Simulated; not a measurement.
# Pd, r2SCAN with spin-orbit coupling: a self-consistent calculation at fixed positions

Program: an electronic-structure code (development build), plane waves with its own PAW datasets. The cell is a known structure type with other elements put in, then strained and with its atoms displaced. It was generated, and needn't be a real material.

## Input

Lengths are in Å, energies in eV and positions fractional. Keys for the starting density, mixing and convergence are left out.

```yaml
crystal:
  lattice:
    - [0.004518, 1.902217, 1.897576]
    - [1.895929, 0.006173, 1.895921]
    - [1.900768, 1.905401, 0.001334]
  atoms:
    - { symbol: Pd, position: [0.987856, 0.98119, 0.012005] }
kpoints:
  mp_grid: { grid: [8, 8, 8], shift: [0.5, 0.5, 0.5] }
magnetization:
  noncollinear: true
  spin_orbit: true
scf:
  occupations: { method: gaussian, width: 0.0861 }
hamiltonian:
  pseudopotentials: { kind: paw_fr }
  xc: r2scan
basis:
  ecutwfc: 500
```

## Result

- Free energy: -6978.3971 eV per cell, -6978.3971 eV per atom (its zero depends on the PAW datasets)
- Energy extrapolated to zero smearing: -6978.3931 eV per cell
- Valence electrons: 18
- k-points at the start of the run: 256
- Spin: spinor wavefunctions, with every site's spin moment under 0.01 μB

Electrons near each atom are the smooth valence density's integral over a sphere (radii in Å: Pd 1.40). The spheres may overlap, only waves up to 11 Å⁻¹ are summed, and the values aren't ionic charges.

| Atom | Electrons |
|---|---|
| Pd 1 | 17.55 |

Long-wave Fourier components of the smooth valence density, as its integral over the cell times exp(-iG·r), in electrons:

| h k l | d, Å | Re | Im |
|---|---|---|---|
| 1 1 1 | 2.196 | 8.37 | 1.00 |
| 0 0 1 | 2.194 | 8.41 | -0.64 |
| 1 0 0 | 2.189 | 8.38 | 0.64 |
| 0 1 0 | 2.186 | 8.34 | 0.99 |
| 1 0 1 | 1.901 | 6.84 | 0.01 |
| 1 1 0 | 1.896 | 6.68 | 1.32 |
| 0 1 1 | 1.896 | 6.81 | 0.29 |
| 1 1 2 | 1.346 | 3.09 | 0.14 |
| 2 1 1 | 1.343 | 3.02 | 0.60 |
| 0 1 -1 | 1.341 | 3.02 | 0.59 |
| 1 0 -1 | 1.341 | 3.04 | 0.46 |
| 1 2 1 | 1.341 | 2.97 | 0.72 |
| 1 -1 0 | 1.339 | 3.06 | -0.13 |
| 2 1 2 | 1.148 | 1.65 | 0.20 |

A later search on this cell and these settings reached a state 4.1 meV per atom lower, so the state above isn't the ground state.
